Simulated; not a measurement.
# Li2Ti4O8, r2SCAN: a self-consistent calculation at fixed positions

Program: an electronic-structure code (development build), plane waves with its own PAW datasets. The cell matches entry 1001100 of the Crystallography Open Database, at 1.039 times its volume per atom.

## Input

Lengths are in Å, energies in eV and positions fractional. Keys for the starting density, mixing and convergence are left out.

```yaml
crystal:
  lattice:
    - [0.0, 4.248944, 4.248944]
    - [4.248944, 0.0, 4.248944]
    - [4.248944, 4.248944, 0.0]
  atoms:
    - { symbol: Li, position: [0.0, 0.0, 0.0] }
    - { symbol: Li, position: [0.25, 0.25, 0.25] }
    - { symbol: Ti, position: [0.625, 0.625, 0.625] }
    - { symbol: Ti, position: [0.125, 0.625, 0.625] }
    - { symbol: Ti, position: [0.625, 0.625, 0.125] }
    - { symbol: Ti, position: [0.625, 0.125, 0.625] }
    - { symbol: O, position: [0.39, 0.39, 0.39] }
    - { symbol: O, position: [0.42, 0.86, 0.86] }
    - { symbol: O, position: [0.39, 0.39, 0.83] }
    - { symbol: O, position: [0.86, 0.42, 0.86] }
    - { symbol: O, position: [0.83, 0.39, 0.39] }
    - { symbol: O, position: [0.86, 0.86, 0.86] }
    - { symbol: O, position: [0.39, 0.83, 0.39] }
    - { symbol: O, position: [0.86, 0.86, 0.42] }
kpoints:
  mp_grid: { grid: [4, 4, 4], shift: [0.0, 0.0, 0.0] }
magnetization:
  spin_polarized: false
scf:
  occupations: { method: fermi_dirac, width: 0.0571 }
  lower_state_search: "off"
hamiltonian:
  pseudopotentials: { kind: paw }
  xc: r2scan
basis:
  ecutwfc: 500
```

## Result

- Free energy: -14998.9795 eV per cell, -1071.3557 eV per atom (its zero depends on the PAW datasets)
- Energy extrapolated to zero smearing: -14998.9447 eV per cell
- Valence electrons: 102
- k-points at the start of the run: 8
- Spin: not polarised

Electrons near each atom are the smooth valence density's integral over a sphere (radii in Å: Li 1.40, Ti 1.40, O 0.95). The spheres may overlap, only waves up to 11 Å⁻¹ are summed, and the values aren't ionic charges.

| Atom | Electrons |
|---|---|
| Li 1 | 3.08 |
| Li 2 | 3.08 |
| Ti 3 | 11.73 |
| Ti 4 | 11.73 |
| Ti 5 | 11.73 |
| Ti 6 | 11.73 |
| O 7 | 5.79 |
| O 8 | 5.79 |
| O 9 | 5.79 |
| O 10 | 5.79 |
| O 11 | 5.79 |
| O 12 | 5.79 |
| O 13 | 5.79 |
| O 14 | 5.79 |

Long-wave Fourier components of the smooth valence density, as its integral over the cell times exp(-iG·r), in electrons:

| h k l | d, Å | Re | Im |
|---|---|---|---|
| 0 0 1 | 4.906 | -15.4 | 15.4 |
| 0 1 0 | 4.906 | -15.4 | 15.4 |
| 1 0 0 | 4.906 | -15.4 | 15.4 |
| 1 1 1 | 4.906 | -15.4 | -15.4 |
| 0 1 -1 | 3.005 | 4.99 | 0.00 |
| 1 0 -1 | 3.005 | 4.99 | 0.00 |
| 1 1 2 | 3.005 | 4.99 | 0.00 |
| 1 2 1 | 3.005 | 4.99 | 0.00 |
| 1 -1 0 | 3.005 | 4.99 | 0.00 |
| 2 1 1 | 3.005 | 4.99 | 0.00 |
| 1 1 -1 | 2.562 | 9.48 | -9.48 |
| 1 2 0 | 2.562 | 9.48 | 9.48 |
| 2 1 0 | 2.562 | 9.48 | 9.48 |
| 2 2 1 | 2.562 | 9.48 | -9.48 |

This state isn't known to be the ground state.
